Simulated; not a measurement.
# Pb2I2F2, HSE06: a self-consistent calculation at fixed positions

Program: an electronic-structure code (development build), plane waves with its own PAW datasets. The cell is strained, with displaced atoms. It was generated, and needn't be a real material.

## Input

Lengths are in Å, energies in eV and positions fractional. Keys for the starting density, mixing and convergence are left out.

```yaml
crystal:
  lattice:
    - [4.233042, -0.071608, -0.006153]
    - [-0.071608, 4.275217, -0.023697]
    - [-0.012779, -0.049212, 8.814139]
  atoms:
    - { symbol: Pb, position: [0.257434, 0.212611, 0.151976] }
    - { symbol: Pb, position: [0.7348, 0.780648, 0.844049] }
    - { symbol: I, position: [0.273591, 0.267555, 0.649807] }
    - { symbol: I, position: [0.748391, 0.764071, 0.33741] }
    - { symbol: F, position: [0.741666, 0.273399, 0.011509] }
    - { symbol: F, position: [0.225039, 0.742581, 0.001164] }
kpoints:
  mp_grid: { grid: [3, 3, 1], shift: [0, 0, 0] }
magnetization:
  spin_polarized: false
scf:
  occupations: { method: fermi_dirac }
hamiltonian:
  pseudopotentials: { kind: paw }
  xc: hse06
basis:
  ecutwfc: 420
```

## Result

The hybrid ran on the mesh above. Its free energy and density were then corrected to a 4×4×2 mesh, by adding the change that a PBE run showed between the two meshes.

- Free energy: -40474.6731 eV per cell, -6745.7788 eV per atom (its zero depends on the PAW datasets)
- Valence electrons: 76
- k-points at the start of the run: 5
- Spin: not polarised

Electrons near each atom are the smooth valence density's integral over a sphere (radii in Å: Pb 1.40, I 1.40, F 0.96). The spheres may overlap, only waves up to 11 Å⁻¹ are summed, and the values aren't ionic charges.

| Atom | Electrons |
|---|---|
| Pb 1 | 11.75 |
| Pb 2 | 11.71 |
| I 3 | 15.09 |
| I 4 | 15.12 |
| F 5 | 6.72 |
| F 6 | 6.72 |

Long-wave Fourier components of the smooth valence density, as its integral over the cell times exp(-iG·r), in electrons:

| h k l | d, Å | Re | Im |
|---|---|---|---|
| 0 0 1 | 8.814 | 10.4 | -1.11 |
| 0 0 2 | 4.407 | -4.62 | -2.00 |
| 0 1 0 | 4.273 | 2.63 | 0.16 |
| 1 0 0 | 4.231 | -2.75 | 0.18 |
| 0 1 -1 | 3.862 | -3.87 | 2.94 |
| 0 1 1 | 3.828 | 6.28 | -1.51 |
| 1 0 -1 | 3.819 | -4.50 | 2.28 |
| 1 0 1 | 3.810 | 6.58 | -1.15 |
| 0 1 -2 | 3.085 | 31.4 | -3.50 |
| 1 -1 0 | 3.059 | 24.0 | -1.03 |
| 1 0 -2 | 3.057 | 33.7 | -2.92 |
| 0 1 2 | 3.051 | -35.6 | -0.06 |
| 1 0 2 | 3.047 | -30.6 | -0.83 |
| 1 1 0 | 2.957 | -23.2 | 3.28 |

This state isn't known to be the ground state.
